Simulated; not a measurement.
# TbBi2ClO4, PBE: a self-consistent calculation at fixed positions

Program: an electronic-structure code (development build), plane waves with its own PAW datasets. The cell is strained, with displaced atoms. It was generated, and needn't be a real material.

## Input

Lengths are in Å, energies in eV and positions fractional. Keys for the starting density, mixing and convergence are left out.

```yaml
crystal:
  lattice:
    - [3.781388, -0.085587, -0.016067]
    - [-0.085587, 3.913863, 0.013559]
    - [-0.037072, 0.031285, 8.842295]
  atoms:
    - { symbol: Tb, position: [0.99035, 0.966744, 0.018702] }
    - { symbol: Bi, position: [0.536849, 0.463873, 0.704982] }
    - { symbol: Bi, position: [0.431502, 0.486336, 0.276439] }
    - { symbol: Cl, position: [0.028071, 0.03057, 0.510311] }
    - { symbol: O, position: [0.504529, 0.024637, 0.823411] }
    - { symbol: O, position: [0.011577, 0.467956, 0.841567] }
    - { symbol: O, position: [0.521061, 0.020981, 0.167706] }
    - { symbol: O, position: [0.009727, 0.524867, 0.153853] }
kpoints:
  mp_grid: { grid: [5, 5, 2], shift: [0.0, 0.5, 0.5] }
magnetization:
  spin_polarized: false
scf:
  occupations: { method: fermi_dirac }
  lower_state_search: "off"
hamiltonian:
  pseudopotentials: { kind: paw }
  xc: pbe
basis:
  ecutwfc: 420
```

## Result

- Free energy: -38084.4786 eV per cell, -4760.5598 eV per atom (its zero depends on the PAW datasets)
- Energy extrapolated to zero smearing: -38084.1126 eV per cell
- Valence electrons: 80
- k-points at the start of the run: 25
- Spin: not polarised

Electrons near each atom are the smooth valence density's integral over a sphere (radii in Å: Tb 1.40, Bi 1.40, Cl 1.28, O 0.95). The spheres may overlap, only waves up to 11 Å⁻¹ are summed, and the values aren't ionic charges.

| Atom | Electrons |
|---|---|
| Tb 1 | 16.97 |
| Bi 2 | 12.87 |
| Bi 3 | 13.01 |
| Cl 4 | 6.21 |
| O 5 | 5.69 |
| O 6 | 5.65 |
| O 7 | 5.75 |
| O 8 | 5.84 |

Long-wave Fourier components of the smooth valence density, as its integral over the cell times exp(-iG·r), in electrons:

| h k l | d, Å | Re | Im |
|---|---|---|---|
| 0 0 1 | 8.842 | 16.9 | -1.65 |
| 0 0 2 | 4.421 | -9.75 | -6.67 |
| 0 1 0 | 3.911 | -1.12 | -2.76 |
| 1 0 0 | 3.779 | 0.00 | -1.62 |
| 0 1 1 | 3.586 | 15.0 | 2.70 |
| 0 1 -1 | 3.568 | 8.64 | 4.15 |
| 1 0 -1 | 3.485 | 18.4 | 3.22 |
| 1 0 1 | 3.464 | 8.44 | -0.11 |
| 0 0 3 | 2.947 | -0.74 | -2.73 |
| 0 1 2 | 2.939 | 27.4 | 2.81 |
| 0 1 -2 | 2.920 | 24.6 | 6.12 |
| 1 0 -2 | 2.884 | 25.9 | 2.62 |
| 1 0 2 | 2.861 | 30.6 | 0.19 |
| 1 -1 0 | 2.780 | 10.2 | -2.10 |

This state isn't known to be the ground state.
